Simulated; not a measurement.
# S2KY, Hartree-Fock: a self-consistent calculation at fixed positions

Program: an electronic-structure code (development build), plane waves with its own PAW datasets. The cell is a crystal's, with a point defect. It was generated, and needn't be a real material.

## Input

Lengths are in Å, energies in eV and positions fractional. Keys for the starting density, mixing and convergence are left out.

```yaml
crystal:
  lattice:
    - [3.946178, 9.4e-05, -0.00721]
    - [-1.973008, 3.41397, 0.010849]
    - [-0.013133, -2.260836, 7.09049]
  atoms:
    - { symbol: S, position: [0.549149, 0.072697, 0.506693] }
    - { symbol: K, position: [0.058995, 0.098777, 0.037812] }
    - { symbol: "Y", position: [0.208265, 0.405512, 0.7006] }
    - { symbol: S, position: [0.803564, 0.49513, 0.316912] }
kpoints:
  mp_grid: { grid: [3, 3, 2], shift: [0, 0, 0] }
magnetization:
  spin_polarized: false
scf:
  occupations: { method: fermi_dirac }
hamiltonian:
  pseudopotentials: { kind: paw }
  xc: hf
basis:
  ecutwfc: 420
```

## Result

The hybrid ran on the mesh above. Its free energy and density were then corrected to a 5×6×3 mesh, by adding the change that a PBE run showed between the two meshes.

- Free energy: -7100.6347 eV per cell, -1775.1587 eV per atom (its zero depends on the PAW datasets)
- Valence electrons: 32
- k-points at the start of the run: 10
- Spin: not polarised

Electrons near each atom are the smooth valence density's integral over a sphere (radii in Å: S 1.32, K 1.40, Y 1.40). The spheres may overlap, only waves up to 11 Å⁻¹ are summed, and the values aren't ionic charges.

| Atom | Electrons |
|---|---|
| S 1 | 5.56 |
| K 2 | 7.96 |
| Y 3 | 8.82 |
| S 4 | 5.37 |

Long-wave Fourier components of the smooth valence density, as the integral over the cell of the density times exp(-iG·r), in electrons:

| h k l | d, Å | Re | Im |
|---|---|---|---|
| 0 0 1 | 7.095 | -2.61 | 2.31 |
| 0 0 2 | 3.548 | 0.95 | -4.04 |
| 1 -1 0 | 3.376 | 2.81 | 3.31 |
| 1 0 0 | 3.373 | 4.52 | -3.44 |
| 0 1 -1 | 3.369 | 2.03 | 1.55 |
| 0 1 0 | 3.255 | -0.47 | -8.13 |
| 1 0 -1 | 3.254 | -0.39 | -1.27 |
| 1 -1 1 | 3.248 | 0.64 | 2.35 |
| 1 -1 -1 | 2.882 | 12.8 | 0.05 |
| 1 0 1 | 2.874 | 12.0 | -2.72 |
| 0 1 -2 | 2.868 | 13.9 | 0.18 |
| 0 1 1 | 2.669 | 5.74 | -3.11 |
| 1 0 -2 | 2.666 | 5.10 | 3.30 |
| 1 -1 2 | 2.658 | 5.59 | -4.71 |

This state isn't known to be the ground state.
